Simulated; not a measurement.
# Os, a composed functional: a self-consistent calculation at fixed positions

Program: an electronic-structure code (development build), plane waves with its own PAW datasets. The system is an isolated atom, molecule or cluster in a periodic box.

## Input

Lengths are in Å, energies in eV and positions fractional. Keys for the starting density, mixing and convergence are left out.

```yaml
crystal:
  lattice:
    - [9.252808, 0.0, 0.0]
    - [0.0, 9.706558, 0.0]
    - [0.0, 0.0, 9.030584]
  atoms:
    - { symbol: Os, position: [0.5, 0.5, 0.5], spin: 4.0 }
kpoints:
  mp_grid: { grid: [1, 1, 1], shift: [0.0, 0.0, 0.0] }
magnetization:
  spin_polarized: true
scf:
  occupations: { method: fermi_dirac }
hamiltonian:
  pseudopotentials: { kind: paw }
  xc: { exchange: r2scan, correlation: pbe }
basis:
  ecutwfc: 500
```

## Result

- Free energy: -11387.1857 eV per cell, -11387.1857 eV per atom (its zero depends on the PAW datasets)
- Energy extrapolated to zero smearing: -11387.1853 eV per cell
- Valence electrons: 16
- k-points at the start of the run: 1 (the crystal's symmetry wasn't imposed)
- Spin: collinear
- Total spin moment of the cell: about 4.0 μB

Electrons near each atom are the smooth valence density's integral over a sphere (radii in Å: Os 1.40). The spheres may overlap, only waves up to 11 Å⁻¹ are summed, and the values aren't ionic charges. The spin moments are the program's own, from other spheres that don't overlap.

| Atom | Electrons | Spin moment, μB |
|---|---|---|
| Os 1 | 14.12 | 4.00 |

Long-wave Fourier components of the smooth valence density, as its integral over the cell times exp(-iG·r), in electrons:

| h k l | d, Å | Re | Im |
|---|---|---|---|
| 0 1 0 | 9.707 | -15.0 | 0.00 |
| 1 0 0 | 9.253 | -14.9 | 0.00 |
| 0 0 1 | 9.031 | -14.8 | 0.00 |
| 1 1 0 | 6.697 | 13.9 | 0.00 |
| 1 -1 0 | 6.697 | 14.1 | 0.00 |
| 0 1 1 | 6.612 | 14.1 | 0.00 |
| 0 1 -1 | 6.612 | 13.9 | 0.00 |
| 1 0 1 | 6.463 | 13.8 | 0.00 |
| 1 0 -1 | 6.463 | 13.9 | 0.00 |
| 1 1 1 | 5.379 | -13.1 | 0.00 |
| 1 1 -1 | 5.379 | -13.0 | 0.00 |
| 1 -1 1 | 5.379 | -13.0 | 0.00 |
| 1 -1 -1 | 5.379 | -13.4 | 0.00 |
| 0 2 0 | 4.853 | 12.7 | 0.00 |

This state isn't known to be the ground state.
